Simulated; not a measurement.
# Mg2Ti2O6, a composed functional: a self-consistent calculation at fixed positions

Program: an electronic-structure code (development build), plane waves with its own PAW datasets. The cell matches entry 9010587 of the Crystallography Open Database, at 1.038 times its volume per atom.

## Input

Lengths are in Å, energies in eV and positions fractional. Keys for the starting density, mixing and convergence are left out.

```yaml
crystal:
  lattice:
    - [2.56007518, 1.4780565, 4.69262232]
    - [-2.56007518, 1.4780565, 4.69262232]
    - [0.0, -2.95612312, 4.69262232]
  atoms:
    - { symbol: Mg, position: [0.35986, 0.35986, 0.35986] }
    - { symbol: Mg, position: [0.64014, 0.64014, 0.64014] }
    - { symbol: Ti, position: [0.1459, 0.1459, 0.1459] }
    - { symbol: Ti, position: [0.8541, 0.8541, 0.8541] }
    - { symbol: O, position: [0.5649, 0.94801, 0.22434] }
    - { symbol: O, position: [0.22434, 0.5649, 0.94801] }
    - { symbol: O, position: [0.94801, 0.22434, 0.5649] }
    - { symbol: O, position: [0.4351, 0.05199, 0.77566] }
    - { symbol: O, position: [0.77566, 0.4351, 0.05199] }
    - { symbol: O, position: [0.05199, 0.77566, 0.4351] }
kpoints:
  mp_grid: { grid: [4, 4, 4], shift: [0.0, 0.0, 0.0] }
magnetization:
  spin_polarized: false
scf:
  occupations: { method: fermi_dirac }
  lower_state_search: "off"
hamiltonian:
  pseudopotentials: { kind: paw }
  xc:
    exchange: { pbe: { weight: 1.0, kappa: 0.829, mu: 0.161 } }
    correlation: pbesol
total_charge: -2
basis:
  ecutwfc: 420
```

## Result

- Free energy: -12184.0155 eV per cell, -1218.4016 eV per atom (its zero depends on the PAW datasets)
- Energy extrapolated to zero smearing: -12183.8961 eV per cell
- Valence electrons: 82
- k-points at the start of the run: 14
- Spin: not polarised

Electrons near each atom are the smooth valence density's integral over a sphere (radii in Å: Mg 1.40, Ti 1.40, O 0.95). The spheres may overlap, only waves up to 11 Å⁻¹ are summed, and the values aren't ionic charges.

| Atom | Electrons |
|---|---|
| Mg 1 | 9.63 |
| Mg 2 | 9.63 |
| Ti 3 | 12.28 |
| Ti 4 | 12.28 |
| O 5 | 5.82 |
| O 6 | 5.82 |
| O 7 | 5.82 |
| O 8 | 5.82 |
| O 9 | 5.82 |
| O 10 | 5.82 |

Long-wave Fourier components of the smooth valence density, as its integral over the cell times exp(-iG·r), in electrons:

| h k l | d, Å | Re | Im |
|---|---|---|---|
| 1 1 1 | 4.693 | -5.44 | 0.00 |
| 0 0 1 | 4.229 | 2.76 | 0.00 |
| 1 0 0 | 4.229 | 2.76 | 0.00 |
| 0 1 0 | 4.229 | 2.76 | 0.00 |
| 1 1 0 | 3.752 | -10.2 | 0.00 |
| 0 1 1 | 3.752 | -10.2 | 0.00 |
| 1 0 1 | 3.752 | -10.2 | 0.00 |
| 2 1 1 | 2.757 | -22.3 | 0.00 |
| 1 1 2 | 2.757 | -22.3 | 0.00 |
| 1 2 1 | 2.757 | -22.3 | 0.00 |
| 1 0 -1 | 2.560 | 14.3 | 0.00 |
| 0 1 -1 | 2.560 | 14.3 | 0.00 |
| 1 -1 0 | 2.560 | 14.3 | 0.00 |
| 2 2 1 | 2.377 | 1.28 | 0.00 |

This state isn't known to be the ground state.
